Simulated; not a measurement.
# F6KRb2Bi, r2SCAN: a self-consistent calculation at fixed positions

Program: an electronic-structure code (development build), plane waves with its own PAW datasets. The cell is strained, with displaced atoms. It was generated, and needn't be a real material.

## Input

Lengths are in Å, energies in eV and positions fractional. Keys for the starting density, mixing and convergence are left out.

```yaml
crystal:
  lattice:
    - [-0.035236, 4.734587, 4.680033]
    - [4.539944, -0.0632, 4.707997]
    - [4.62438, 4.846987, -0.147635]
  atoms:
    - { symbol: F, position: [0.789814, 0.22375, 0.234988] }
    - { symbol: F, position: [0.215743, 0.761011, 0.234698] }
    - { symbol: F, position: [0.248917, 0.759966, 0.768181] }
    - { symbol: F, position: [0.769836, 0.237974, 0.766393] }
    - { symbol: F, position: [0.225469, 0.237359, 0.758436] }
    - { symbol: F, position: [0.768774, 0.746254, 0.24845] }
    - { symbol: K, position: [0.506384, 0.480488, 0.502875] }
    - { symbol: Rb, position: [0.234829, 0.229977, 0.249709] }
    - { symbol: Rb, position: [0.755926, 0.732887, 0.737045] }
    - { symbol: Bi, position: [0.018742, 0.967251, 0.976436] }
kpoints:
  mp_grid: { grid: [4, 4, 3], shift: [0.5, 0.0, 0.5] }
magnetization:
  spin_polarized: false
scf:
  occupations: { method: fermi_dirac }
  lower_state_search: "off"
hamiltonian:
  pseudopotentials: { kind: paw }
  xc: r2scan
basis:
  ecutwfc: 500
```

## Result

- Free energy: -25377.7806 eV per cell, -2537.7781 eV per atom (its zero depends on the PAW datasets)
- Energy extrapolated to zero smearing: -25377.7806 eV per cell
- Valence electrons: 84
- k-points at the start of the run: 24
- Spin: not polarised

Electrons near each atom are the smooth valence density's integral over a sphere (radii in Å: F 0.96, K 1.40, Rb 1.40, Bi 1.40). The spheres may overlap, only waves up to 11 Å⁻¹ are summed, and the values aren't ionic charges.

| Atom | Electrons |
|---|---|
| F 1 | 6.71 |
| F 2 | 6.72 |
| F 3 | 6.82 |
| F 4 | 6.72 |
| F 5 | 6.71 |
| F 6 | 6.71 |
| K 7 | 7.92 |
| Rb 8 | 7.42 |
| Rb 9 | 7.42 |
| Bi 10 | 12.88 |

Long-wave Fourier components of the smooth valence density, as its integral over the cell times exp(-iG·r), in electrons:

| h k l | d, Å | Re | Im |
|---|---|---|---|
| 0 0 1 | 5.589 | 6.94 | 1.66 |
| 0 1 0 | 5.455 | 7.20 | 1.45 |
| 1 0 0 | 5.420 | 11.0 | -0.96 |
| 1 1 1 | 5.365 | 9.18 | 2.13 |
| 1 0 1 | 4.820 | 18.7 | -3.25 |
| 1 1 0 | 4.764 | 18.5 | -1.48 |
| 0 1 1 | 4.598 | 18.1 | 2.28 |
| 0 1 -1 | 3.452 | 12.5 | 1.82 |
| 1 0 -1 | 3.351 | 12.2 | -1.07 |
| 1 1 2 | 3.343 | 11.8 | 6.52 |
| 2 1 1 | 3.328 | 12.6 | -0.90 |
| 1 -1 0 | 3.311 | 12.0 | -3.29 |
| 1 2 1 | 3.268 | 10.6 | 7.14 |
| 1 0 2 | 2.935 | -1.20 | 1.49 |

This state isn't known to be the ground state.
